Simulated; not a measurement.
# Ca2Si4F10, r2SCAN: a self-consistent calculation at fixed positions

Program: an electronic-structure code (development build), plane waves with its own PAW datasets. The cell is a known structure type with other elements put in, then strained and with its atoms displaced. It was generated, and needn't be a real material.

## Input

Lengths are in Å, energies in eV and positions fractional. Keys for the starting density, mixing and convergence are left out.

```yaml
crystal:
  lattice:
    - [-6.738416, 0.080407, 0.04112]
    - [-1.251864, -4.184281, 2.994327]
    - [-1.354991, 4.146085, 2.895199]
  atoms:
    - { symbol: Ca, position: [0.750766, 0.834162, 0.671948] }
    - { symbol: Ca, position: [0.250428, 0.168428, 0.32078] }
    - { symbol: Si, position: [0.496924, 0.500706, 0.996319] }
    - { symbol: Si, position: [0.005005, 0.492127, 0.997683] }
    - { symbol: Si, position: [0.250738, 0.816208, 0.684106] }
    - { symbol: Si, position: [0.747107, 0.186094, 0.314266] }
    - { symbol: F, position: [0.255394, 0.439993, 0.053062] }
    - { symbol: F, position: [0.754386, 0.562773, 0.932495] }
    - { symbol: F, position: [0.088465, 0.123445, 0.762242] }
    - { symbol: F, position: [0.415186, 0.727297, 0.376384] }
    - { symbol: F, position: [0.912851, 0.871396, 0.233332] }
    - { symbol: F, position: [0.587842, 0.262414, 0.631458] }
    - { symbol: F, position: [0.600353, 0.207876, 0.119546] }
    - { symbol: F, position: [0.896852, 0.390515, 0.297554] }
    - { symbol: F, position: [0.394006, 0.796633, 0.891987] }
    - { symbol: F, position: [0.103658, 0.604437, 0.701209] }
kpoints:
  mp_grid: { grid: [3, 4, 4], shift: [0.5, 0.5, 0.5] }
magnetization:
  spin_polarized: false
scf:
  occupations: { method: fermi_dirac }
  lower_state_search: "off"
hamiltonian:
  pseudopotentials: { kind: paw }
  xc: r2scan
basis:
  ecutwfc: 500
```

## Result

- Free energy: -14276.3997 eV per cell, -892.2750 eV per atom (its zero depends on the PAW datasets)
- Energy extrapolated to zero smearing: -14276.2953 eV per cell
- Valence electrons: 106
- k-points at the start of the run: 24
- Spin: not polarised

Electrons near each atom are the smooth valence density's integral over a sphere (radii in Å: Ca 1.40, Si 1.40, F 0.96). The spheres may overlap, only waves up to 11 Å⁻¹ are summed, and the values aren't ionic charges.

| Atom | Electrons |
|---|---|
| Ca 1 | 8.76 |
| Ca 2 | 8.77 |
| Si 3 | 5.76 |
| Si 4 | 5.63 |
| Si 5 | 7.77 |
| Si 6 | 7.65 |
| F 7 | 6.97 |
| F 8 | 6.92 |
| F 9 | 6.93 |
| F 10 | 6.95 |
| F 11 | 6.91 |
| F 12 | 6.95 |
| F 13 | 6.95 |
| F 14 | 6.95 |
| F 15 | 6.95 |
| F 16 | 6.94 |

Long-wave Fourier components of the smooth valence density, as its integral over the cell times exp(-iG·r), in electrons:

| h k l | d, Å | Re | Im |
|---|---|---|---|
| 1 0 0 | 6.143 | -0.14 | -0.25 |
| 0 1 0 | 4.854 | -5.55 | -0.15 |
| 0 0 1 | 4.746 | 5.55 | 0.30 |
| 1 0 1 | 4.618 | -1.89 | -0.33 |
| 1 1 0 | 4.592 | -1.73 | 0.47 |
| 0 1 -1 | 4.163 | 2.25 | 0.06 |
| 1 -1 1 | 3.499 | 0.89 | -0.61 |
| 1 1 -1 | 3.397 | -1.10 | 0.36 |
| 1 -1 0 | 3.325 | -1.20 | -0.14 |
| 1 0 -1 | 3.246 | -1.54 | -0.90 |
| 1 1 1 | 3.211 | -0.22 | -0.23 |
| 2 0 1 | 3.125 | 16.1 | 0.15 |
| 2 1 0 | 3.080 | -17.2 | -0.88 |
| 2 0 0 | 3.071 | -6.33 | 0.62 |

This state isn't known to be the ground state.
